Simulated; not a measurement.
# Cu4O4H4Br4, r2SCAN: a self-consistent calculation at fixed positions

Program: an electronic-structure code (development build), plane waves with its own PAW datasets. The cell is a known structure type with other elements put in, then strained and with its atoms displaced. It was generated, and needn't be a real material.

## Input

Lengths are in Å, energies in eV and positions fractional. Keys for the starting density, mixing and convergence are left out.

```yaml
crystal:
  lattice:
    - [5.565596, 0.00805, 0.001579]
    - [0.009668, 6.706168, -0.024098]
    - [-2.581087, -0.023815, 5.605089]
  atoms:
    - { symbol: Cu, position: [0.266312, 0.133166, 0.98186] }
    - { symbol: Cu, position: [0.234953, 0.620991, 0.022396] }
    - { symbol: Cu, position: [0.756829, 0.888163, 0.047384] }
    - { symbol: Cu, position: [0.734622, 0.383889, 0.963446] }
    - { symbol: O, position: [0.163381, 0.350305, 0.124204] }
    - { symbol: O, position: [0.35249, 0.850177, 0.885562] }
    - { symbol: O, position: [0.829584, 0.643526, 0.871321] }
    - { symbol: O, position: [0.647498, 0.147534, 0.124765] }
    - { symbol: H, position: [0.22501, 0.355094, 0.291461] }
    - { symbol: H, position: [0.276616, 0.849861, 0.70223] }
    - { symbol: H, position: [0.772853, 0.641979, 0.707067] }
    - { symbol: H, position: [0.720926, 0.143615, 0.28277] }
    - { symbol: Br, position: [0.326578, 0.395038, 0.691186] }
    - { symbol: Br, position: [0.18525, 0.919691, 0.31105] }
    - { symbol: Br, position: [0.681452, 0.595208, 0.302924] }
    - { symbol: Br, position: [0.824421, 0.095106, 0.70242] }
kpoints:
  mp_grid: { grid: [4, 3, 3], shift: [0.5, 0.5, 0.5] }
magnetization:
  spin_polarized: false
scf:
  occupations: { method: fermi_dirac }
  lower_state_search: "off"
hamiltonian:
  pseudopotentials: { kind: paw }
  xc: r2scan
basis:
  ecutwfc: 500
```

## Result

- Free energy: -40033.8669 eV per cell, -2502.1167 eV per atom (its zero depends on the PAW datasets)
- Energy extrapolated to zero smearing: -40033.7319 eV per cell
- Valence electrons: 132
- k-points at the start of the run: 18
- Spin: not polarised

Electrons near each atom are the smooth valence density's integral over a sphere (radii in Å: Cu 1.40, O 0.95, H 0.66, Br 1.40). The spheres may overlap, only waves up to 11 Å⁻¹ are summed, and the values aren't ionic charges.

| Atom | Electrons |
|---|---|
| Cu 1 | 18.96 |
| Cu 2 | 18.69 |
| Cu 3 | 18.78 |
| Cu 4 | 18.84 |
| O 5 | 5.90 |
| O 6 | 5.80 |
| O 7 | 5.90 |
| O 8 | 5.98 |
| H 9 | 1.12 |
| H 10 | 0.90 |
| H 11 | 1.17 |
| H 12 | 1.30 |
| Br 13 | 6.27 |
| Br 14 | 6.22 |
| Br 15 | 6.20 |
| Br 16 | 6.19 |

Long-wave Fourier components of the smooth valence density, as its integral over the cell times exp(-iG·r), in electrons:

| h k l | d, Å | Re | Im |
|---|---|---|---|
| 0 1 0 | 6.706 | -0.31 | -2.13 |
| 0 0 1 | 5.606 | 75.5 | -1.67 |
| 1 0 0 | 5.056 | -2.36 | 0.19 |
| 1 0 -1 | 4.912 | -1.64 | 0.36 |
| 0 1 -1 | 4.316 | -5.15 | 2.53 |
| 0 1 1 | 4.286 | 3.61 | -5.16 |
| 1 -1 0 | 4.038 | 0.25 | -2.87 |
| 1 1 0 | 4.036 | -2.75 | 4.01 |
| 1 1 -1 | 3.974 | -13.6 | 1.35 |
| 1 -1 -1 | 3.952 | -12.7 | -0.01 |
| 0 2 0 | 3.353 | 2.71 | -0.51 |
| 1 0 1 | 3.155 | -1.81 | -1.26 |
| 1 0 -2 | 3.051 | -1.55 | -2.54 |
| 0 2 -1 | 2.887 | -2.18 | 0.05 |

This state isn't known to be the ground state.
